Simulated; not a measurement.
# MgTl, r2SCAN: a self-consistent calculation at fixed positions

Program: an electronic-structure code (development build), plane waves with its own PAW datasets. The cell matches entry 1523145 of the Crystallography Open Database, at 0.967 times its volume per atom.

## Input

Lengths are in Å, energies in eV and positions fractional. Keys for the starting density, mixing and convergence are left out.

```yaml
crystal:
  lattice:
    - [3.59496, 0.0, 0.0]
    - [0.0, 3.59496, 0.0]
    - [0.0, 0.0, 3.59496]
  atoms:
    - { symbol: Mg, position: [0.0, 0.0, 0.0] }
    - { symbol: Tl, position: [0.5, 0.5, 0.5] }
kpoints:
  mp_grid: { grid: [5, 5, 5], shift: [0.5, 0.5, 0.5] }
magnetization:
  spin_polarized: false
scf:
  occupations: { method: fermi_dirac }
  lower_state_search: "off"
hamiltonian:
  pseudopotentials: { kind: paw }
  xc: r2scan
basis:
  ecutwfc: 500
```

## Result

- Free energy: -13385.1065 eV per cell, -6692.5533 eV per atom (its zero depends on the PAW datasets)
- Energy extrapolated to zero smearing: -13385.0898 eV per cell
- Valence electrons: 23
- k-points at the start of the run: 10
- Spin: not polarised

Electrons near each atom are the smooth valence density's integral over a sphere (radii in Å: Mg 1.40, Tl 1.40). The spheres may overlap, only waves up to 11 Å⁻¹ are summed, and the values aren't ionic charges.

| Atom | Electrons |
|---|---|
| Mg 1 | 8.78 |
| Tl 2 | 11.41 |

Long-wave Fourier components of the smooth valence density, as its integral over the cell times exp(-iG·r), in electrons:

| h k l | d, Å | Re | Im |
|---|---|---|---|
| 0 0 1 | 3.595 | -0.66 | 0.00 |
| 0 1 0 | 3.595 | -0.66 | 0.00 |
| 1 0 0 | 3.595 | -0.66 | 0.00 |
| 0 1 1 | 2.542 | 12.1 | 0.00 |
| 0 1 -1 | 2.542 | 12.1 | 0.00 |
| 1 0 1 | 2.542 | 12.1 | 0.00 |
| 1 0 -1 | 2.542 | 12.1 | 0.00 |
| 1 1 0 | 2.542 | 12.1 | 0.00 |
| 1 -1 0 | 2.542 | 12.1 | 0.00 |
| 1 1 1 | 2.076 | 1.84 | 0.00 |
| 1 1 -1 | 2.076 | 1.84 | 0.00 |
| 1 -1 1 | 2.076 | 1.84 | 0.00 |
| 1 -1 -1 | 2.076 | 1.84 | 0.00 |
| 0 0 2 | 1.798 | 8.42 | 0.00 |

This state isn't known to be the ground state.
